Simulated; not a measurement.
# KCd4P3, PBE: a self-consistent calculation at fixed positions

Program: an electronic-structure code (development build), plane waves with its own PAW datasets. The cell is disordered. It was generated, and needn't be a real material.

## Input

Lengths are in Å, energies in eV and positions fractional. Keys for the starting density, mixing and convergence are left out.

```yaml
crystal:
  lattice:
    - [5.018425, -0.797688, 0.663255]
    - [-1.045247, 6.270635, -0.762651]
    - [0.504619, -1.138988, 6.605602]
  atoms:
    - { symbol: K, position: [0.271428, 0.456167, 0.443369] }
    - { symbol: Cd, position: [0.456397, 0.375339, 0.926198] }
    - { symbol: Cd, position: [0.96585, 0.917188, 0.432948] }
    - { symbol: Cd, position: [0.036395, 0.641234, 0.992895] }
    - { symbol: Cd, position: [0.517701, 0.893353, 0.219405] }
    - { symbol: P, position: [0.961252, 0.084719, 0.979729] }
    - { symbol: P, position: [0.565096, 0.963855, 0.776505] }
    - { symbol: P, position: [0.776373, 0.641813, 0.68498] }
kpoints:
  mp_grid: { grid: [4, 3, 3], shift: [0.0, 0.5, 0.0] }
magnetization:
  spin_polarized: false
scf:
  occupations: { method: gaussian, width: 0.0121 }
  lower_state_search: "off"
hamiltonian:
  pseudopotentials: { kind: paw }
  xc: pbe
basis:
  ecutwfc: 420
```

## Result

- Free energy: -36820.6730 eV per cell, -4602.5841 eV per atom (its zero depends on the PAW datasets)
- Energy extrapolated to zero smearing: -36820.6729 eV per cell
- Valence electrons: 104
- k-points at the start of the run: 19
- Spin: not polarised

Electrons near each atom are the smooth valence density's integral over a sphere (radii in Å: K 1.40, Cd 1.40, P 1.39). The spheres may overlap, only waves up to 11 Å⁻¹ are summed, and the values aren't ionic charges.

| Atom | Electrons |
|---|---|
| K 1 | 7.88 |
| Cd 2 | 18.77 |
| Cd 3 | 18.76 |
| Cd 4 | 18.69 |
| Cd 5 | 18.73 |
| P 6 | 4.24 |
| P 7 | 4.28 |
| P 8 | 4.40 |

Long-wave Fourier components of the smooth valence density, as its integral over the cell times exp(-iG·r), in electrons:

| h k l | d, Å | Re | Im |
|---|---|---|---|
| 0 0 1 | 6.355 | 17.1 | -10.7 |
| 0 1 0 | 5.872 | 2.97 | 21.0 |
| 0 1 -1 | 4.945 | -36.7 | 16.8 |
| 1 0 0 | 4.791 | -0.24 | -4.22 |
| 1 -1 0 | 4.358 | 9.57 | -3.77 |
| 1 -1 1 | 4.261 | -2.58 | -2.96 |
| 1 0 1 | 4.122 | -13.3 | -3.20 |
| 0 1 1 | 3.874 | -6.63 | -23.0 |
| 1 0 -1 | 3.585 | -11.6 | -5.96 |
| 1 1 0 | 3.288 | -3.29 | 31.2 |
| 0 0 2 | 3.178 | 21.3 | 20.7 |
| 1 -1 -1 | 3.166 | -28.5 | -19.5 |
| 0 1 -2 | 3.126 | -26.8 | 3.05 |
| 1 -1 2 | 3.057 | 25.3 | 3.00 |

This state isn't known to be the ground state.
